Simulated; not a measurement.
# Se8Mo6Pb, PBE: a self-consistent calculation at fixed positions

Program: an electronic-structure code (development build), plane waves with its own PAW datasets. The cell is a crystal's, with a point defect. It was generated, and needn't be a real material.

## Input

Lengths are in Å, energies in eV and positions fractional. Keys for the starting density, mixing and convergence are left out.

```yaml
crystal:
  lattice:
    - [4.867975, 2.813242, 4.037997]
    - [-4.86993, 2.81115, 4.04181]
    - [-0.002789, -5.622789, 4.03878]
  atoms:
    - { symbol: Se, position: [0.22907, 0.245373, 0.246588] }
    - { symbol: Se, position: [0.757797, 0.751881, 0.748671] }
    - { symbol: Se, position: [0.373569, 0.131934, 0.761251] }
    - { symbol: Se, position: [0.762356, 0.40679, 0.140246] }
    - { symbol: Se, position: [0.104919, 0.742892, 0.377817] }
    - { symbol: Mo, position: [0.598347, 0.874505, 0.250156] }
    - { symbol: Se, position: [0.272549, 0.635997, 0.870845] }
    - { symbol: Se, position: [0.88461, 0.259349, 0.607926] }
    - { symbol: Pb, position: [0.001717, 0.008409, 0.992727] }
    - { symbol: Mo, position: [0.237152, 0.407762, 0.534362] }
    - { symbol: Mo, position: [0.554709, 0.22624, 0.418415] }
    - { symbol: Se, position: [0.422067, 0.569194, 0.245492] }
    - { symbol: Mo, position: [0.763561, 0.598673, 0.416533] }
    - { symbol: Mo, position: [0.450773, 0.778821, 0.601483] }
    - { symbol: Mo, position: [0.599078, 0.438979, 0.782551] }
kpoints:
  mp_grid: { grid: [3, 3, 3], shift: [0.0, 0.0, 0.0] }
magnetization:
  spin_polarized: false
scf:
  occupations: { method: fermi_dirac }
  lower_state_search: "off"
hamiltonian:
  pseudopotentials: { kind: paw }
  xc: pbe
basis:
  ecutwfc: 420
```

## Result

- Free energy: -85393.7405 eV per cell, -5692.9160 eV per atom (its zero depends on the PAW datasets)
- Energy extrapolated to zero smearing: -85393.5796 eV per cell
- Valence electrons: 226
- k-points at the start of the run: 14
- Spin: not polarised

Electrons near each atom are the smooth valence density's integral over a sphere (radii in Å: Se 1.40, Mo 1.40, Pb 1.40). The spheres may overlap, only waves up to 11 Å⁻¹ are summed, and the values aren't ionic charges.

| Atom | Electrons |
|---|---|
| Se 1 | 15.29 |
| Se 2 | 15.33 |
| Se 3 | 15.07 |
| Se 4 | 15.20 |
| Se 5 | 15.04 |
| Mo 6 | 12.67 |
| Se 7 | 15.12 |
| Se 8 | 15.07 |
| Pb 9 | 11.86 |
| Mo 10 | 12.82 |
| Mo 11 | 12.69 |
| Se 12 | 15.30 |
| Mo 13 | 12.95 |
| Mo 14 | 12.75 |
| Mo 15 | 12.64 |

Long-wave Fourier components of the smooth valence density, as the integral over the cell of the density times exp(-iG·r), in electrons:

| h k l | d, Å | Re | Im |
|---|---|---|---|
| 0 1 0 | 6.924 | -33.2 | 2.14 |
| 0 0 1 | 6.922 | -29.8 | -3.57 |
| 1 0 0 | 6.921 | -28.1 | -1.84 |
| 0 1 1 | 4.923 | 7.84 | 10.8 |
| 1 1 0 | 4.922 | 7.35 | -9.14 |
| 1 0 1 | 4.919 | 4.08 | -3.97 |
| 1 0 -1 | 4.871 | 10.7 | 1.49 |
| 1 -1 0 | 4.869 | 15.6 | -0.84 |
| 0 1 -1 | 4.869 | 12.3 | -7.23 |
| 1 1 1 | 4.040 | 22.5 | -5.98 |
| 1 -1 -1 | 3.984 | 12.0 | -0.64 |
| 1 1 -1 | 3.983 | 16.1 | -3.36 |
| 1 -1 1 | 3.981 | 11.4 | -3.89 |
| 0 2 0 | 3.462 | -33.2 | -7.50 |

This state isn't known to be the ground state.
